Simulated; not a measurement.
# AsRh2, r2SCANh: a self-consistent calculation at fixed positions

Program: an electronic-structure code (development build), plane waves with its own PAW datasets. The cell is a known structure type with other elements put in, at an estimated volume. It was generated, and needn't be a real material.

## Input

Lengths are in Å, energies in eV and positions fractional. Keys for the starting density, mixing and convergence are left out.

```yaml
crystal:
  lattice:
    - [0.0, 2.80749965, 2.80749965]
    - [2.80749965, 0.0, 2.80749965]
    - [2.80749965, 2.80749965, 0.0]
  atoms:
    - { symbol: As, position: [0.0, 0.0, 0.0] }
    - { symbol: Rh, position: [0.25, 0.25, 0.25] }
    - { symbol: Rh, position: [0.75, 0.75, 0.75] }
kpoints:
  mp_grid: { grid: [3, 3, 3], shift: [0, 0, 0] }
magnetization:
  spin_polarized: false
scf:
  occupations: { method: fermi_dirac }
hamiltonian:
  pseudopotentials: { kind: paw }
  xc: r2scanh
basis:
  ecutwfc: 500
```

## Result

The hybrid ran on the mesh above. Its free energy and density were then corrected to a 6×6×6 mesh, by adding the change that an r2SCAN run showed between the two meshes.

- Free energy: -17695.2276 eV per cell, -5898.4092 eV per atom (its zero depends on the PAW datasets)
- Valence electrons: 49
- k-points at the start of the run: 4
- Spin: not polarised

Electrons near each atom are the smooth valence density's integral over a sphere (radii in Å: As 1.40, Rh 1.40). The spheres may overlap, only waves up to 11 Å⁻¹ are summed, and the values aren't ionic charges.

| Atom | Electrons |
|---|---|
| As 1 | 14.90 |
| Rh 2 | 16.62 |
| Rh 3 | 16.62 |

Long-wave Fourier components of the smooth valence density, as its integral over the cell times exp(-iG·r), in electrons:

| h k l | d, Å | Re | Im |
|---|---|---|---|
| 0 0 1 | 3.242 | 10.5 | 0.00 |
| 0 1 0 | 3.242 | 10.5 | 0.00 |
| 1 0 0 | 3.242 | 10.5 | 0.00 |
| 1 1 1 | 3.242 | 10.5 | 0.00 |
| 0 1 1 | 2.808 | -10.7 | 0.00 |
| 1 0 1 | 2.808 | -10.7 | 0.00 |
| 1 1 0 | 2.808 | -10.7 | 0.00 |
| 1 2 1 | 1.985 | 20.3 | 0.00 |
| 2 1 1 | 1.985 | 20.3 | 0.00 |
| 0 1 -1 | 1.985 | 20.3 | 0.00 |
| 1 0 -1 | 1.985 | 20.3 | 0.00 |
| 1 1 2 | 1.985 | 20.3 | 0.00 |
| 1 -1 0 | 1.985 | 20.3 | 0.00 |
| 0 1 2 | 1.693 | 5.85 | 0.00 |

This state isn't known to be the ground state.
